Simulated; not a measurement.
# Ce2H2Ge2Br2, a composed functional: a self-consistent calculation at fixed positions

Program: an electronic-structure code (development build), plane waves with its own PAW datasets. The cell is a known structure type with other elements put in, then strained and with its atoms displaced. It was generated, and needn't be a real material.

## Input

Lengths are in Å, energies in eV and positions fractional. Keys for the starting density, mixing and convergence are left out.

```yaml
crystal:
  lattice:
    - [4.366067, -0.074728, -0.185117]
    - [-0.074728, 4.411253, 0.06016]
    - [-0.354427, 0.115182, 8.188831]
  atoms:
    - { symbol: Ce, position: [0.256545, 0.239902, 0.670678] }
    - { symbol: Ce, position: [0.754687, 0.749781, 0.322962] }
    - { symbol: H, position: [0.24785, 0.741812, 0.498607] }
    - { symbol: H, position: [0.74682, 0.250676, 0.499297] }
    - { symbol: Ge, position: [0.24282, 0.239192, 0.159527] }
    - { symbol: Ge, position: [0.734082, 0.748679, 0.837715] }
    - { symbol: Br, position: [0.757332, 0.2511, 0.004552] }
    - { symbol: Br, position: [0.261316, 0.74096, 0.997636] }
kpoints:
  mp_grid: { grid: [4, 4, 3], shift: [0.0, 0.5, 0.0] }
magnetization:
  spin_polarized: false
scf:
  occupations: { method: cold, width: 0.0615 }
  lower_state_search: standard
hamiltonian:
  pseudopotentials: { kind: paw }
  xc: { exchange: r2scan, correlation: pbe }
basis:
  ecutwfc: 500
```

## Result

- Free energy: -27397.0591 eV per cell, -3424.6324 eV per atom (its zero depends on the PAW datasets)
- Energy extrapolated to zero smearing: -27397.0560 eV per cell
- Valence electrons: 68
- k-points at the start of the run: 24
- Spin: not polarised

Electrons near each atom are the smooth valence density's integral over a sphere (radii in Å: Ce 1.40, H 0.66, Ge 1.40, Br 1.40). The spheres may overlap, only waves up to 11 Å⁻¹ are summed, and the values aren't ionic charges.

| Atom | Electrons |
|---|---|
| Ce 1 | 9.20 |
| Ce 2 | 9.20 |
| H 3 | 0.62 |
| H 4 | 0.62 |
| Ge 5 | 13.05 |
| Ge 6 | 13.00 |
| Br 7 | 6.43 |
| Br 8 | 6.44 |

Long-wave Fourier components of the smooth valence density, as its integral over the cell times exp(-iG·r), in electrons:

| h k l | d, Å | Re | Im |
|---|---|---|---|
| 0 0 1 | 8.165 | 14.9 | -0.16 |
| 0 1 0 | 4.408 | 0.80 | 0.05 |
| 1 0 0 | 4.352 | -0.83 | -0.03 |
| 0 0 2 | 4.082 | -7.60 | -0.59 |
| 1 0 -1 | 3.983 | 6.51 | 1.88 |
| 0 1 1 | 3.921 | -7.40 | -0.26 |
| 0 1 -1 | 3.838 | 7.47 | 0.42 |
| 1 0 1 | 3.712 | -7.74 | -1.71 |
| 1 -1 0 | 3.148 | 21.9 | 0.54 |
| 1 0 -2 | 3.112 | 25.4 | 0.37 |
| 1 1 0 | 3.048 | -21.2 | -2.26 |
| 0 1 2 | 3.034 | -25.8 | -1.54 |
| 1 -1 -1 | 3.019 | 2.54 | 1.11 |
| 0 1 -2 | 2.958 | 23.9 | 0.30 |

This state isn't known to be the ground state.
